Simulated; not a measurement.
# In2ZnTe4, a composed functional: a self-consistent calculation at fixed positions

Program: an electronic-structure code (development build), plane waves with its own PAW datasets. The cell is strained, with displaced atoms. It was generated, and needn't be a real material.

## Input

Lengths are in Å, energies in eV and positions fractional. Keys for the starting density, mixing and convergence are left out.

```yaml
crystal:
  lattice:
    - [0.001249, 5.971061, 0.108682]
    - [6.128357, 0.001249, 0.134515]
    - [2.930332, 2.877509, -6.321723]
  atoms:
    - { symbol: In, position: [0.534918, 0.498636, 0.978721] }
    - { symbol: In, position: [0.826804, 0.271035, 0.446651] }
    - { symbol: Zn, position: [0.991692, 0.962131, 0.048882] }
    - { symbol: Te, position: [0.448915, 0.415626, 0.744506] }
    - { symbol: Te, position: [0.606551, 0.17315, 0.22654] }
    - { symbol: Te, position: [0.857896, 0.882419, 0.739265] }
    - { symbol: Te, position: [0.101034, 0.62413, 0.247123] }
kpoints:
  mp_grid: { grid: [4, 3, 3], shift: [0.5, 0.0, 0.5] }
magnetization:
  spin_polarized: false
scf:
  occupations: { method: fermi_dirac, width: 0.0617 }
  lower_state_search: "off"
hamiltonian:
  pseudopotentials: { kind: paw }
  xc: { exchange: r2scan, correlation: pbe }
basis:
  ecutwfc: 500
```

## Result

- Free energy: -42523.0405 eV per cell, -6074.7201 eV per atom (its zero depends on the PAW datasets)
- Energy extrapolated to zero smearing: -42523.0405 eV per cell
- Valence electrons: 102
- k-points at the start of the run: 18
- Spin: not polarised

Electrons near each atom are the smooth valence density's integral over a sphere (radii in Å: In 1.40, Zn 1.40, Te 1.40). The spheres may overlap, only waves up to 11 Å⁻¹ are summed, and the values aren't ionic charges.

| Atom | Electrons |
|---|---|
| In 1 | 12.11 |
| In 2 | 11.73 |
| Zn 3 | 11.13 |
| Te 4 | 14.44 |
| Te 5 | 14.39 |
| Te 6 | 14.25 |
| Te 7 | 14.48 |

Long-wave Fourier components of the smooth valence density, as its integral over the cell times exp(-iG·r), in electrons:

| h k l | d, Å | Re | Im |
|---|---|---|---|
| 0 0 1 | 6.436 | 11.7 | -5.14 |
| 0 1 0 | 5.624 | -6.92 | -8.35 |
| 1 0 0 | 5.489 | 0.94 | 18.8 |
| 0 1 1 | 5.441 | -6.20 | 7.79 |
| 1 0 1 | 5.344 | -9.20 | -16.2 |
| 1 -1 0 | 4.276 | 10.5 | -8.00 |
| 1 1 1 | 4.273 | 12.6 | 9.47 |
| 1 1 0 | 3.653 | 31.4 | 36.7 |
| 0 1 -1 | 3.587 | 7.16 | 10.4 |
| 1 -1 1 | 3.569 | 17.1 | 35.8 |
| 1 -1 -1 | 3.554 | 26.3 | -49.6 |
| 1 0 -1 | 3.543 | -2.24 | 4.66 |
| 1 1 2 | 3.473 | 24.1 | -41.6 |
| 0 1 2 | 3.445 | 6.94 | -14.4 |

This state isn't known to be the ground state.
